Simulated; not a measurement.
# NiSc2O2, a composed functional: a self-consistent calculation at fixed positions

Program: an electronic-structure code (development build), plane waves with its own PAW datasets. The cell is a known structure type with other elements put in, at an estimated volume. It was generated, and needn't be a real material.

## Input

Lengths are in Å, energies in eV and positions fractional. Keys for the starting density, mixing and convergence are left out.

```yaml
crystal:
  lattice:
    - [0.0, 3.049904, 0.0]
    - [4.107878, 0.0, 0.0]
    - [2.053939, 1.524952, -4.952939]
  atoms:
    - { symbol: Ni, position: [0.0, 0.5, 0.0] }
    - { symbol: Sc, position: [0.293, 0.793, 0.414] }
    - { symbol: Sc, position: [0.707, 0.207, 0.586] }
    - { symbol: O, position: [0.356, 0.356, 0.288] }
    - { symbol: O, position: [0.644, 0.644, 0.712] }
kpoints:
  mp_grid: { grid: [6, 5, 4], shift: [0.5, 0.5, 0.5] }
magnetization:
  spin_polarized: false
scf:
  occupations: { method: fermi_dirac, width: 0.0179 }
  lower_state_search: "off"
hamiltonian:
  pseudopotentials: { kind: paw }
  xc: { exchange: r2scan, correlation: pbe }
basis:
  ecutwfc: 500
```

## Result

- Free energy: -11264.9696 eV per cell, -2252.9939 eV per atom (its zero depends on the PAW datasets)
- Energy extrapolated to zero smearing: -11264.9661 eV per cell
- Valence electrons: 52
- k-points at the start of the run: 60
- Spin: not polarised

Electrons near each atom are the smooth valence density's integral over a sphere (radii in Å: Ni 1.38, Sc 1.40, O 0.95). The spheres may overlap, only waves up to 11 Å⁻¹ are summed, and the values aren't ionic charges.

| Atom | Electrons |
|---|---|
| Ni 1 | 17.60 |
| Sc 2 | 10.18 |
| Sc 3 | 10.18 |
| O 4 | 5.81 |
| O 5 | 5.81 |

Long-wave Fourier components of the smooth valence density, as its integral over the cell times exp(-iG·r), in electrons:

| h k l | d, Å | Re | Im |
|---|---|---|---|
| 0 0 1 | 4.953 | -1.32 | 0.00 |
| 0 1 0 | 3.795 | -17.0 | 0.00 |
| 0 1 1 | 3.795 | -17.0 | 0.00 |
| 1 0 0 | 2.915 | 4.90 | 0.00 |
| 1 0 1 | 2.915 | 4.90 | 0.00 |
| 0 1 2 | 2.574 | -13.2 | 0.00 |
| 0 1 -1 | 2.574 | -13.2 | 0.00 |
| 0 0 2 | 2.477 | 10.6 | 0.00 |
| 1 1 1 | 2.449 | -15.0 | 0.00 |
| 1 -1 0 | 2.449 | -15.0 | 0.00 |
| 1 0 2 | 2.240 | 25.0 | 0.00 |
| 1 0 -1 | 2.240 | 25.0 | 0.00 |
| 1 1 0 | 2.195 | -5.00 | 0.00 |
| 1 1 2 | 2.195 | -5.00 | 0.00 |

This state isn't known to be the ground state.
